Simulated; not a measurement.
# La3Os2O10, r2SCAN: a self-consistent calculation at fixed positions

Program: an electronic-structure code (development build), plane waves with its own PAW datasets. The cell is a slab in vacuum. It was generated, and needn't be a real material.

## Input

Lengths are in Å, energies in eV and positions fractional. Keys for the starting density, mixing and convergence are left out.

```yaml
crystal:
  lattice:
    - [5.342131, 0.0, 0.0]
    - [2.00021, 6.571343, 0.0]
    - [0.0, 0.0, 21.81420158]
  atoms:
    - { symbol: La, position: [0.463415, 0.082495, 0.44696797] }
    - { symbol: La, position: [0.757135, 0.505809, 0.38965442] }
    - { symbol: La, position: [0.167523, 0.654788, 0.50946191] }
    - { symbol: Os, position: [0.010039, 0.092221, 0.59958176] }
    - { symbol: Os, position: [0.76776, 0.373698, 0.53566506] }
    - { symbol: O, position: [0.773176, 0.084834, 0.53359672] }
    - { symbol: O, position: [0.010556, 0.375252, 0.60026375] }
    - { symbol: O, position: [0.874767, 0.842449, 0.4196963] }
    - { symbol: O, position: [0.507061, 0.470864, 0.59095248] }
    - { symbol: O, position: [0.036748, 0.332562, 0.47640152] }
    - { symbol: O, position: [0.285386, 0.985488, 0.54565916] }
    - { symbol: O, position: [0.377475, 0.773192, 0.42520774] }
    - { symbol: O, position: [0.550389, 0.395917, 0.47453844] }
    - { symbol: O, position: [0.043974, 0.804234, 0.61034558] }
    - { symbol: O, position: [0.741466, 0.658911, 0.52521409] }
kpoints:
  mp_grid: { grid: [4, 3, 1], shift: [0.0, 0.0, 0.0] }
magnetization:
  spin_polarized: false
scf:
  occupations: { method: fermi_dirac, width: 0.0298 }
  lower_state_search: "off"
hamiltonian:
  pseudopotentials: { kind: paw }
  xc: r2scan
efield:
  axis: 3
  dipole_correction: true
basis:
  ecutwfc: 500
```

## Result

- Free energy: -47273.1784 eV per cell, -3151.5452 eV per atom (its zero depends on the PAW datasets)
- Energy extrapolated to zero smearing: -47273.1634 eV per cell
- Valence electrons: 125
- k-points at the start of the run: 7
- Spin: not polarised

Electrons near each atom are the smooth valence density's integral over a sphere (radii in Å: La 1.40, Os 1.40, O 0.95). The spheres may overlap, only waves up to 11 Å⁻¹ are summed, and the values aren't ionic charges.

| Atom | Electrons |
|---|---|
| La 1 | 8.21 |
| La 2 | 8.16 |
| La 3 | 8.25 |
| Os 4 | 15.41 |
| Os 5 | 16.61 |
| O 6 | 5.75 |
| O 7 | 5.72 |
| O 8 | 5.54 |
| O 9 | 5.64 |
| O 10 | 5.80 |
| O 11 | 5.67 |
| O 12 | 5.62 |
| O 13 | 5.99 |
| O 14 | 5.56 |
| O 15 | 5.70 |

Long-wave Fourier components of the smooth valence density, as its integral over the cell times exp(-iG·r), in electrons:

| h k l | d, Å | Re | Im |
|---|---|---|---|
| 0 0 1 | 21.814 | -112 | 10.2 |
| 0 0 2 | 10.907 | 77.4 | -17.1 |
| 0 0 3 | 7.271 | -35.9 | 18.4 |
| 0 1 0 | 6.571 | -7.46 | -8.66 |
| 0 1 1 | 6.292 | 15.1 | 12.4 |
| 0 1 -1 | 6.292 | -0.57 | 4.34 |
| 0 1 2 | 5.629 | -20.1 | -12.6 |
| 0 1 -2 | 5.629 | 6.12 | -2.52 |
| 0 0 4 | 5.454 | 1.85 | -14.2 |
| 1 0 0 | 5.111 | 15.5 | 15.4 |
| 1 0 1 | 4.976 | -9.06 | -0.77 |
| 1 0 -1 | 4.976 | -14.7 | -27.1 |
| 0 1 3 | 4.875 | 21.4 | 8.81 |
| 0 1 -3 | 4.875 | -6.85 | 4.21 |

This state isn't known to be the ground state.
